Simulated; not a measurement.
# ZrGaNi2, PBE: a self-consistent calculation at fixed positions

Program: an electronic-structure code (development build), plane waves with its own PAW datasets. The cell is a known structure type with other elements put in, at an estimated volume, with no exact symmetry. It was generated, and needn't be a real material.

## Input

Lengths are in Å, energies in eV and positions fractional. Keys for the starting density, mixing and convergence are left out.

```yaml
crystal:
  lattice:
    - [-0.079627, 3.127934, 2.88319]
    - [3.003357, 0.032579, 2.770985]
    - [3.083061, 3.095433, -0.047125]
  atoms:
    - { symbol: Zr, position: [0.501258, 0.512881, 0.514425] }
    - { symbol: Ga, position: [0.022729, 0.974894, 0.982256] }
    - { symbol: Ni, position: [0.242251, 0.223797, 0.341694], spin: 1.58, spin_axis: [0.0, 0.0, 1.0] }
    - { symbol: Ni, position: [0.822131, 0.664339, 0.771494], spin: 1.58, spin_axis: [0.86176, 0.0, 0.50732] }
kpoints:
  mp_grid: { grid: [5, 5, 5], shift: [0.5, 0.5, 0.5] }
magnetization:
  noncollinear: true
  spin_orbit: false
scf:
  occupations: { method: fermi_dirac }
hamiltonian:
  pseudopotentials: { kind: paw }
  xc: pbe
basis:
  ecutwfc: 420
```

## Result

The moments were held by a constraint that the input above leaves out: spin_locking {"lock_directions": true}.

- Free energy: -19647.6540 eV per cell, -4911.9135 eV per atom (its zero depends on the PAW datasets)
- Energy extrapolated to zero smearing: -19647.6104 eV per cell
- Valence electrons: 61
- k-points at the start of the run: 63
- Spin: spinor wavefunctions, with every site's spin moment under 0.01 μB

Electrons near each atom are the smooth valence density's integral over a sphere (radii in Å: Zr 1.40, Ga 1.40, Ni 1.38). The spheres may overlap, only waves up to 11 Å⁻¹ are summed, and the values aren't ionic charges.

| Atom | Electrons |
|---|---|
| Zr 1 | 10.39 |
| Ga 2 | 12.51 |
| Ni 3 | 18.07 |
| Ni 4 | 18.02 |

Long-wave Fourier components of the smooth valence density, as the integral over the cell of the density times exp(-iG·r), in electrons:

| h k l | d, Å | Re | Im |
|---|---|---|---|
| 1 0 0 | 3.557 | 9.88 | -2.83 |
| 0 0 1 | 3.504 | -3.21 | 3.96 |
| 1 1 1 | 3.429 | 7.36 | 1.52 |
| 0 1 0 | 3.377 | -2.20 | 0.24 |
| 1 0 1 | 3.095 | -8.07 | 13.8 |
| 0 1 1 | 3.080 | -10.4 | 1.51 |
| 1 1 0 | 2.847 | -11.9 | -4.33 |
| 1 1 2 | 2.184 | 28.4 | -10.4 |
| 1 -1 0 | 2.182 | 28.0 | -12.6 |
| 1 0 -1 | 2.149 | 30.1 | 1.49 |
| 2 1 1 | 2.119 | 30.6 | -9.45 |
| 0 1 -1 | 2.073 | 26.8 | 14.4 |
| 1 2 1 | 2.037 | 29.6 | 4.02 |
| 1 -1 -1 | 1.877 | -8.59 | -0.68 |
